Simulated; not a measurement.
# Ho2O4Cu2, PBE: a self-consistent calculation at fixed positions

Program: an electronic-structure code (development build), plane waves with its own PAW datasets. The cell is a known structure type with other elements put in, then strained and with its atoms displaced. It was generated, and needn't be a real material.

## Input

Lengths are in Å, energies in eV and positions fractional. Keys for the starting density, mixing and convergence are left out.

```yaml
crystal:
  lattice:
    - [1.733172, 3.000726, -0.000542]
    - [-1.731167, 2.999568, -0.002116]
    - [0.00507, -0.004945, 11.160718]
  atoms:
    - { symbol: Ho, position: [0.008166, 0.005214, 0.006314] }
    - { symbol: Ho, position: [0.973331, 0.010738, 0.490934] }
    - { symbol: O, position: [0.347975, 0.333828, 0.084743] }
    - { symbol: O, position: [0.66557, 0.670934, 0.588714] }
    - { symbol: O, position: [0.343913, 0.31672, 0.409016] }
    - { symbol: O, position: [0.644785, 0.667904, 0.90597] }
    - { symbol: Cu, position: [0.325291, 0.324685, 0.250159] }
    - { symbol: Cu, position: [0.636877, 0.697084, 0.748508] }
kpoints:
  mp_grid: { grid: [6, 6, 2], shift: [0.0, 0.0, 0.0] }
magnetization:
  spin_polarized: false
scf:
  occupations: { method: fermi_dirac }
  lower_state_search: "off"
hamiltonian:
  pseudopotentials: { kind: paw }
  xc: pbe
basis:
  ecutwfc: 420
```

## Result

- Free energy: -38160.6332 eV per cell, -4770.0792 eV per atom (its zero depends on the PAW datasets)
- Energy extrapolated to zero smearing: -38160.0206 eV per cell
- Valence electrons: 104
- k-points at the start of the run: 40
- Spin: not polarised

Electrons near each atom are the smooth valence density's integral over a sphere (radii in Å: Ho 1.40, O 0.95, Cu 1.40). The spheres may overlap, only waves up to 11 Å⁻¹ are summed, and the values aren't ionic charges.

| Atom | Electrons |
|---|---|
| Ho 1 | 19.24 |
| Ho 2 | 19.25 |
| O 3 | 5.78 |
| O 4 | 5.75 |
| O 5 | 5.81 |
| O 6 | 5.75 |
| Cu 7 | 19.06 |
| Cu 8 | 19.20 |

Long-wave Fourier components of the smooth valence density, as its integral over the cell times exp(-iG·r), in electrons:

| h k l | d, Å | Re | Im |
|---|---|---|---|
| 0 0 1 | 11.161 | -0.16 | -1.70 |
| 0 0 2 | 5.580 | 10.7 | 0.68 |
| 0 0 3 | 3.720 | 0.70 | -4.50 |
| 1 0 0 | 3.001 | 0.66 | -0.36 |
| 1 1 0 | 3.000 | 2.83 | -0.67 |
| 0 1 0 | 2.999 | 7.30 | -0.74 |
| 1 0 1 | 2.898 | -31.4 | -7.47 |
| 1 1 -1 | 2.898 | -31.2 | -2.17 |
| 1 0 -1 | 2.898 | 30.9 | 0.81 |
| 0 1 -1 | 2.897 | 34.2 | 0.06 |
| 1 1 1 | 2.897 | 33.2 | -2.20 |
| 0 1 1 | 2.896 | -34.9 | 0.62 |
| 0 0 4 | 2.790 | 42.8 | 0.56 |
| 1 0 2 | 2.643 | 35.8 | 3.06 |

This state isn't known to be the ground state.
